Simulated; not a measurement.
# KIr4O8, PBE: a self-consistent calculation at fixed positions

Program: an electronic-structure code (development build), plane waves with its own PAW datasets. The cell is strained, with displaced atoms. It was generated, and needn't be a real material.

## Input

Lengths are in Å, energies in eV and positions fractional. Keys for the starting density, mixing and convergence are left out.

```yaml
crystal:
  lattice:
    - [0.001404, -0.012401, 3.08703]
    - [4.928264, -4.927133, 1.565537]
    - [4.986573, 4.986846, -1.561059]
  atoms:
    - { symbol: K, position: [0.481901, 0.003837, 0.99752] }
    - { symbol: Ir, position: [0.161252, 0.188515, 0.522731] }
    - { symbol: Ir, position: [0.375613, 0.478916, 0.193311] }
    - { symbol: Ir, position: [0.835009, 0.824186, 0.484491] }
    - { symbol: Ir, position: [0.631416, 0.532448, 0.822685] }
    - { symbol: O, position: [0.546455, 0.29438, 0.386672] }
    - { symbol: O, position: [0.851242, 0.61509, 0.290935] }
    - { symbol: O, position: [0.435764, 0.709797, 0.615773] }
    - { symbol: O, position: [0.154447, 0.382049, 0.703236] }
    - { symbol: O, position: [0.79992, 0.055328, 0.643895] }
    - { symbol: O, position: [0.837505, 0.348711, 0.054732] }
    - { symbol: O, position: [0.207468, 0.947902, 0.359668] }
    - { symbol: O, position: [0.15001, 0.653378, 0.952158] }
kpoints:
  mp_grid: { grid: [6, 3, 3], shift: [0.5, 0.0, 0.0] }
magnetization:
  spin_polarized: false
scf:
  occupations: { method: fermi_dirac }
  lower_state_search: "off"
hamiltonian:
  pseudopotentials: { kind: paw }
  xc: pbe
basis:
  ecutwfc: 420
```

## Result

- Free energy: -53808.5564 eV per cell, -4139.1197 eV per atom (its zero depends on the PAW datasets)
- Energy extrapolated to zero smearing: -53808.4303 eV per cell
- Valence electrons: 125
- k-points at the start of the run: 27
- Spin: not polarised

Electrons near each atom are the smooth valence density's integral over a sphere (radii in Å: K 1.40, Ir 1.40, O 0.95). The spheres may overlap, only waves up to 11 Å⁻¹ are summed, and the values aren't ionic charges.

| Atom | Electrons |
|---|---|
| K 1 | 7.84 |
| Ir 2 | 16.91 |
| Ir 3 | 16.80 |
| Ir 4 | 16.82 |
| Ir 5 | 16.61 |
| O 6 | 5.87 |
| O 7 | 5.82 |
| O 8 | 5.84 |
| O 9 | 5.81 |
| O 10 | 5.81 |
| O 11 | 5.73 |
| O 12 | 5.80 |
| O 13 | 5.76 |

Long-wave Fourier components of the smooth valence density, as its integral over the cell times exp(-iG·r), in electrons:

| h k l | d, Å | Re | Im |
|---|---|---|---|
| 0 0 1 | 7.048 | -18.3 | 0.06 |
| 0 1 0 | 6.964 | -16.8 | 0.28 |
| 0 1 1 | 4.957 | -23.8 | 2.34 |
| 0 1 -1 | 4.950 | -21.6 | -0.20 |
| 0 0 2 | 3.524 | 10.8 | 0.14 |
| 0 2 0 | 3.482 | 8.96 | -0.47 |
| 0 1 2 | 3.146 | 17.7 | -1.37 |
| 0 1 -2 | 3.143 | 35.4 | 0.59 |
| 0 2 1 | 3.123 | 33.5 | -3.99 |
| 0 2 -1 | 3.120 | 14.7 | -1.02 |
| 1 1 -1 | 2.954 | -2.80 | -0.63 |
| 1 1 0 | 2.948 | -0.13 | -0.56 |
| 1 0 -1 | 2.947 | -6.11 | -0.04 |
| 1 0 0 | 2.940 | -3.98 | -0.55 |

This state isn't known to be the ground state.
